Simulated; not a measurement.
# KF6RhRb2, a composed functional: a self-consistent calculation at fixed positions

Program: an electronic-structure code (development build), plane waves with its own PAW datasets. The cell matches entry 1539954 of the Crystallography Open Database, at 1.048 times its volume per atom.

## Input

Lengths are in Å, energies in eV and positions fractional. Keys for the starting density, mixing and convergence are left out.

```yaml
crystal:
  lattice:
    - [0.0, 4.508282, 4.508282]
    - [4.508282, 0.0, 4.508282]
    - [4.508282, 4.508282, 0.0]
  atoms:
    - { symbol: K, position: [0.5, 0.5, 0.5] }
    - { symbol: F, position: [0.776, 0.224, 0.224] }
    - { symbol: F, position: [0.224, 0.776, 0.224] }
    - { symbol: F, position: [0.224, 0.776, 0.776] }
    - { symbol: F, position: [0.776, 0.224, 0.776] }
    - { symbol: F, position: [0.224, 0.224, 0.776] }
    - { symbol: F, position: [0.776, 0.776, 0.224] }
    - { symbol: Rh, position: [0.0, 0.0, 0.0] }
    - { symbol: Rb, position: [0.25, 0.25, 0.25] }
    - { symbol: Rb, position: [0.75, 0.75, 0.75] }
kpoints:
  mp_grid: { grid: [2, 2, 2], shift: [0, 0, 0] }
magnetization:
  spin_polarized: false
scf:
  occupations: { method: cold, width: 0.1683 }
hamiltonian:
  pseudopotentials: { kind: paw }
  xc:
    exchange: pbe
    correlation: pbe
    exx: { coeff: 0.443, omega: 0.171 }
basis:
  ecutwfc: 420
```

## Result

The hybrid ran on the mesh above. Its free energy and density were then corrected to a 4×4×4 mesh, by adding the change that a PBE run showed between the two meshes.

- Free energy: -19346.0084 eV per cell, -1934.6008 eV per atom (its zero depends on the PAW datasets)
- Valence electrons: 86
- k-points at the start of the run: 3
- Spin: not polarised

Electrons near each atom are the smooth valence density's integral over a sphere (radii in Å: K 1.40, F 0.96, Rh 1.40, Rb 1.40). The spheres may overlap, only waves up to 11 Å⁻¹ are summed, and the values aren't ionic charges.

| Atom | Electrons |
|---|---|
| K 1 | 7.94 |
| F 2 | 6.76 |
| F 3 | 6.76 |
| F 4 | 6.76 |
| F 5 | 6.76 |
| F 6 | 6.76 |
| F 7 | 6.76 |
| Rh 8 | 16.29 |
| Rb 9 | 7.43 |
| Rb 10 | 7.43 |

Long-wave Fourier components of the smooth valence density, as its integral over the cell times exp(-iG·r), in electrons:

| h k l | d, Å | Re | Im |
|---|---|---|---|
| 0 0 1 | 5.206 | 13.4 | 0.00 |
| 0 1 0 | 5.206 | 13.4 | 0.00 |
| 1 0 0 | 5.206 | 13.4 | 0.00 |
| 1 1 1 | 5.206 | 13.4 | 0.00 |
| 0 1 1 | 4.508 | 21.4 | 0.00 |
| 1 0 1 | 4.508 | 21.4 | 0.00 |
| 1 1 0 | 4.508 | 21.4 | 0.00 |
| 0 1 -1 | 3.188 | 15.0 | 0.00 |
| 1 0 -1 | 3.188 | 15.0 | 0.00 |
| 1 1 2 | 3.188 | 15.0 | 0.00 |
| 1 2 1 | 3.188 | 15.0 | 0.00 |
| 1 -1 0 | 3.188 | 15.0 | 0.00 |
| 2 1 1 | 3.188 | 15.0 | 0.00 |
| 0 1 2 | 2.719 | 3.46 | 0.00 |

This state isn't known to be the ground state.
